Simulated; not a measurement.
# Cd4Lu4Ge4, PBE: a self-consistent calculation at fixed positions

Program: an electronic-structure code (development build), plane waves with its own PAW datasets. The cell is a known structure type with other elements put in, at an estimated volume. It was generated, and needn't be a real material.

## Input

Lengths are in Å, energies in eV and positions fractional. Keys for the starting density, mixing and convergence are left out.

```yaml
crystal:
  lattice:
    - [6.994266, 0.0, 0.0]
    - [0.0, 4.398505, 0.0]
    - [0.0, 0.0, 7.897731]
  atoms:
    - { symbol: Cd, position: [0.338, 0.25, 0.43821] }
    - { symbol: Cd, position: [0.162, 0.75, 0.93821] }
    - { symbol: Cd, position: [0.838, 0.25, 0.06179] }
    - { symbol: Cd, position: [0.662, 0.75, 0.56179] }
    - { symbol: Lu, position: [0.9902, 0.25, 0.6899] }
    - { symbol: Lu, position: [0.5098, 0.75, 0.1899] }
    - { symbol: Lu, position: [0.4902, 0.25, 0.8101] }
    - { symbol: Lu, position: [0.0098, 0.75, 0.3101] }
    - { symbol: Ge, position: [0.2118, 0.25, 0.1152] }
    - { symbol: Ge, position: [0.2882, 0.75, 0.6152] }
    - { symbol: Ge, position: [0.7118, 0.25, 0.3848] }
    - { symbol: Ge, position: [0.7882, 0.75, 0.8848] }
kpoints:
  mp_grid: { grid: [3, 4, 3], shift: [0.0, 0.0, 0.5] }
magnetization:
  spin_polarized: false
scf:
  occupations: { method: fermi_dirac }
  lower_state_search: "off"
hamiltonian:
  pseudopotentials: { kind: paw }
  xc: pbe
basis:
  ecutwfc: 420
```

## Result

- Free energy: -109131.1300 eV per cell, -9094.2608 eV per atom (its zero depends on the PAW datasets)
- Energy extrapolated to zero smearing: -109131.0308 eV per cell
- Valence electrons: 236
- k-points at the start of the run: 12
- Spin: not polarised

Electrons near each atom are the smooth valence density's integral over a sphere (radii in Å: Cd 1.40, Lu 1.40, Ge 1.40). The spheres may overlap, only waves up to 11 Å⁻¹ are summed, and the values aren't ionic charges.

| Atom | Electrons |
|---|---|
| Cd 1 | 19.03 |
| Cd 2 | 19.03 |
| Cd 3 | 19.03 |
| Cd 4 | 19.03 |
| Lu 5 | 22.88 |
| Lu 6 | 22.88 |
| Lu 7 | 22.88 |
| Lu 8 | 22.88 |
| Ge 9 | 13.12 |
| Ge 10 | 13.12 |
| Ge 11 | 13.12 |
| Ge 12 | 13.12 |

Long-wave Fourier components of the smooth valence density, as its integral over the cell times exp(-iG·r), in electrons:

| h k l | d, Å | Re | Im |
|---|---|---|---|
| 1 0 1 | 5.236 | 10.4 | 0.00 |
| 1 0 -1 | 5.236 | 10.4 | 0.00 |
| 0 0 2 | 3.949 | -7.13 | 0.00 |
| 0 1 1 | 3.843 | 19.7 | 0.00 |
| 0 1 -1 | 3.843 | -19.7 | 0.00 |
| 2 0 0 | 3.497 | 9.92 | 0.00 |
| 1 0 2 | 3.439 | -2.25 | 0.00 |
| 1 0 -2 | 3.439 | 2.25 | 0.00 |
| 1 1 1 | 3.368 | 13.8 | 0.00 |
| 1 1 -1 | 3.368 | 13.8 | 0.00 |
| 1 -1 1 | 3.368 | -13.8 | 0.00 |
| 1 -1 -1 | 3.368 | -13.8 | 0.00 |
| 2 0 1 | 3.198 | -1.46 | 0.00 |
| 2 0 -1 | 3.198 | 1.46 | 0.00 |

This state isn't known to be the ground state.
